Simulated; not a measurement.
# YNaS2, PBE: a self-consistent calculation at fixed positions

Program: an electronic-structure code (development build), plane waves with its own PAW datasets. The cell is strained, with displaced atoms. It was generated, and needn't be a real material.

## Input

Lengths are in Å, energies in eV and positions fractional. Keys for the starting density, mixing and convergence are left out.

```yaml
crystal:
  lattice:
    - [3.813866, 0.005338, -0.001413]
    - [-1.90231, 3.311901, 0.009063]
    - [-1.907754, 1.118323, 6.448964]
  atoms:
    - { symbol: "Y", position: [0.482609, 0.465, 0.488186] }
    - { symbol: Na, position: [0.0152, 0.983585, 0.982232] }
    - { symbol: S, position: [0.229723, 0.721135, 0.727624] }
    - { symbol: S, position: [0.769486, 0.221563, 0.283671] }
kpoints:
  mp_grid: { grid: [6, 6, 3], shift: [0.5, 0.5, 0.5] }
magnetization:
  spin_polarized: false
scf:
  occupations: { method: fermi_dirac }
  lower_state_search: "off"
hamiltonian:
  pseudopotentials: { kind: paw }
  xc: pbe
basis:
  ecutwfc: 420
```

## Result

- Free energy: -7146.2721 eV per cell, -1786.5680 eV per atom (its zero depends on the PAW datasets)
- Energy extrapolated to zero smearing: -7146.2721 eV per cell
- Valence electrons: 32
- k-points at the start of the run: 54
- Spin: not polarised

Electrons near each atom are the smooth valence density's integral over a sphere (radii in Å: Y 1.40, Na 1.40, S 1.32). The spheres may overlap, only waves up to 11 Å⁻¹ are summed, and the values aren't ionic charges.

| Atom | Electrons |
|---|---|
| Y 1 | 9.06 |
| Na 2 | 8.33 |
| S 3 | 5.48 |
| S 4 | 5.55 |

Long-wave Fourier components of the smooth valence density, as its integral over the cell times exp(-iG·r), in electrons:

| h k l | d, Å | Re | Im |
|---|---|---|---|
| 0 0 1 | 6.445 | -2.63 | 0.35 |
| 0 1 0 | 3.264 | 1.24 | -0.56 |
| 1 0 0 | 3.263 | 1.94 | -1.28 |
| 1 -1 -1 | 3.256 | 1.25 | -1.10 |
| 0 0 2 | 3.223 | 6.64 | 2.79 |
| 0 1 1 | 3.140 | 6.21 | 2.23 |
| 1 0 -1 | 3.130 | 6.32 | -1.43 |
| 1 -1 0 | 3.122 | 6.43 | -0.92 |
| 1 0 1 | 2.733 | 15.3 | 0.80 |
| 1 -1 -2 | 2.731 | 14.8 | -4.28 |
| 0 1 -1 | 2.727 | 15.4 | 1.58 |
| 0 1 2 | 2.523 | 3.22 | 0.60 |
| 1 0 -2 | 2.512 | 2.51 | -1.71 |
| 1 -1 1 | 2.507 | 3.03 | -0.61 |

This state isn't known to be the ground state.
